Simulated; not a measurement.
# Tb4N4, LDA: a self-consistent calculation at fixed positions

Program: an electronic-structure code (development build), plane waves with its own PAW datasets. The cell is strained, with displaced atoms. It was generated, and needn't be a real material.

## Input

Lengths are in Å, energies in eV and positions fractional. Keys for the starting density, mixing and convergence are left out.

```yaml
crystal:
  lattice:
    - [0.00439, 0.003269, 4.851115]
    - [4.826401, 0.025946, 0.00439]
    - [2.441341, 4.925758, 2.431022]
  atoms:
    - { symbol: Tb, position: [0.989915, 0.980507, 0.008019] }
    - { symbol: Tb, position: [0.491464, 0.529559, 0.996978] }
    - { symbol: Tb, position: [0.773108, 0.271914, 0.482382] }
    - { symbol: Tb, position: [0.272068, 0.755535, 0.470499] }
    - { symbol: "N", position: [0.235437, 0.227674, 0.527505] }
    - { symbol: "N", position: [0.773226, 0.745166, 0.504615] }
    - { symbol: "N", position: [0.48559, 0.004806, 0.015392] }
    - { symbol: "N", position: [0.020825, 0.54813, 0.954772] }
kpoints:
  mp_grid: { grid: [4, 4, 4], shift: [0.0, 0.5, 0.0] }
magnetization:
  spin_polarized: false
scf:
  occupations: { method: fermi_dirac }
  lower_state_search: "off"
hamiltonian:
  pseudopotentials: { kind: paw }
  xc: lda
basis:
  ecutwfc: 420
```

## Result

- Free energy: -40423.9291 eV per cell, -5052.9911 eV per atom (its zero depends on the PAW datasets)
- Energy extrapolated to zero smearing: -40422.5662 eV per cell
- Valence electrons: 96
- k-points at the start of the run: 32
- Spin: not polarised

Electrons near each atom are the smooth valence density's integral over a sphere (radii in Å: Tb 1.40, N 1.02). The spheres may overlap, only waves up to 11 Å⁻¹ are summed, and the values aren't ionic charges.

| Atom | Electrons |
|---|---|
| Tb 1 | 17.13 |
| Tb 2 | 17.05 |
| Tb 3 | 17.03 |
| Tb 4 | 17.15 |
| N 5 | 4.75 |
| N 6 | 4.78 |
| N 7 | 4.80 |
| N 8 | 4.77 |

Long-wave Fourier components of the smooth valence density, as its integral over the cell times exp(-iG·r), in electrons:

| h k l | d, Å | Re | Im |
|---|---|---|---|
| 0 0 1 | 4.911 | 0.20 | -3.29 |
| 1 0 1 | 4.352 | -1.61 | -0.12 |
| 0 1 1 | 4.350 | 2.89 | 3.16 |
| 1 0 0 | 4.347 | 1.11 | -0.88 |
| 0 1 0 | 4.313 | -0.68 | 5.83 |
| 1 1 1 | 3.425 | -0.01 | 2.72 |
| 1 -1 0 | 3.418 | -0.30 | 1.70 |
| 1 1 2 | 2.820 | 31.0 | 2.33 |
| 1 -1 -1 | 2.814 | 30.5 | -2.41 |
| 1 1 0 | 2.798 | 30.5 | -3.59 |
| 1 -1 1 | 2.797 | 30.9 | 3.51 |
| 0 1 2 | 2.723 | -3.05 | -0.25 |
| 1 0 2 | 2.715 | 1.23 | 0.63 |
| 1 0 -1 | 2.712 | -0.80 | -1.36 |

This state isn't known to be the ground state.
